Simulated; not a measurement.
# Al4Lu2Ge4, PBE: a self-consistent calculation at fixed positions

Program: an electronic-structure code (development build), plane waves with its own PAW datasets. The cell is disordered. It was generated, and needn't be a real material.

## Input

Lengths are in Å, energies in eV and positions fractional. Keys for the starting density, mixing and convergence are left out.

```yaml
crystal:
  lattice:
    - [6.509979, 0.085021, 0.258936]
    - [-0.493799, 5.483056, 0.34071]
    - [-1.134868, -0.875879, 6.14156]
  atoms:
    - { symbol: Al, position: [0.374332, 0.125066, 0.694019] }
    - { symbol: Al, position: [0.951203, 0.701986, 0.469213] }
    - { symbol: Al, position: [0.593855, 0.541408, 0.578267] }
    - { symbol: Al, position: [0.668538, 0.011322, 0.99714] }
    - { symbol: Lu, position: [0.973564, 0.321088, 0.78686] }
    - { symbol: Lu, position: [0.330156, 0.234184, 0.21713] }
    - { symbol: Ge, position: [0.136647, 0.71444, 0.143633] }
    - { symbol: Ge, position: [0.662284, 0.989182, 0.48002] }
    - { symbol: Ge, position: [0.357344, 0.690426, 0.841844] }
    - { symbol: Ge, position: [0.705509, 0.558261, 0.090821] }
kpoints:
  mp_grid: { grid: [3, 4, 3], shift: [0.5, 0.0, 0.0] }
magnetization:
  spin_polarized: false
scf:
  occupations: { method: fermi_dirac }
  lower_state_search: "off"
hamiltonian:
  pseudopotentials: { kind: paw }
  xc: pbe
basis:
  ecutwfc: 420
```

## Result

- Free energy: -48793.8659 eV per cell, -4879.3866 eV per atom (its zero depends on the PAW datasets)
- Energy extrapolated to zero smearing: -48793.7622 eV per cell
- Valence electrons: 118
- k-points at the start of the run: 19
- Spin: not polarised

Electrons near each atom are the smooth valence density's integral over a sphere (radii in Å: Al 1.40, Lu 1.40, Ge 1.40). The spheres may overlap, only waves up to 11 Å⁻¹ are summed, and the values aren't ionic charges.

| Atom | Electrons |
|---|---|
| Al 1 | 2.10 |
| Al 2 | 2.06 |
| Al 3 | 2.11 |
| Al 4 | 2.03 |
| Lu 5 | 22.88 |
| Lu 6 | 22.80 |
| Ge 7 | 12.91 |
| Ge 8 | 12.96 |
| Ge 9 | 12.99 |
| Ge 10 | 12.84 |

Long-wave Fourier components of the smooth valence density, as its integral over the cell times exp(-iG·r), in electrons:

| h k l | d, Å | Re | Im |
|---|---|---|---|
| 1 0 0 | 6.426 | -0.69 | -10.3 |
| 0 0 1 | 6.225 | 20.0 | -5.29 |
| 0 1 0 | 5.486 | -12.9 | -11.9 |
| 1 0 -1 | 4.844 | 18.8 | -32.0 |
| 1 -1 0 | 4.357 | -8.80 | 8.57 |
| 0 1 -1 | 4.274 | -24.4 | 13.0 |
| 1 0 1 | 4.173 | -6.07 | 4.88 |
| 1 1 0 | 4.010 | -15.4 | -6.36 |
| 0 1 1 | 3.974 | -21.6 | -1.43 |
| 1 -1 -1 | 3.642 | 40.8 | 14.3 |
| 1 1 -1 | 3.620 | -20.1 | -32.0 |
| 1 -1 1 | 3.501 | -38.1 | -35.9 |
| 2 0 0 | 3.213 | -9.03 | 6.41 |
| 1 1 1 | 3.167 | 37.4 | 0.17 |

This state isn't known to be the ground state.
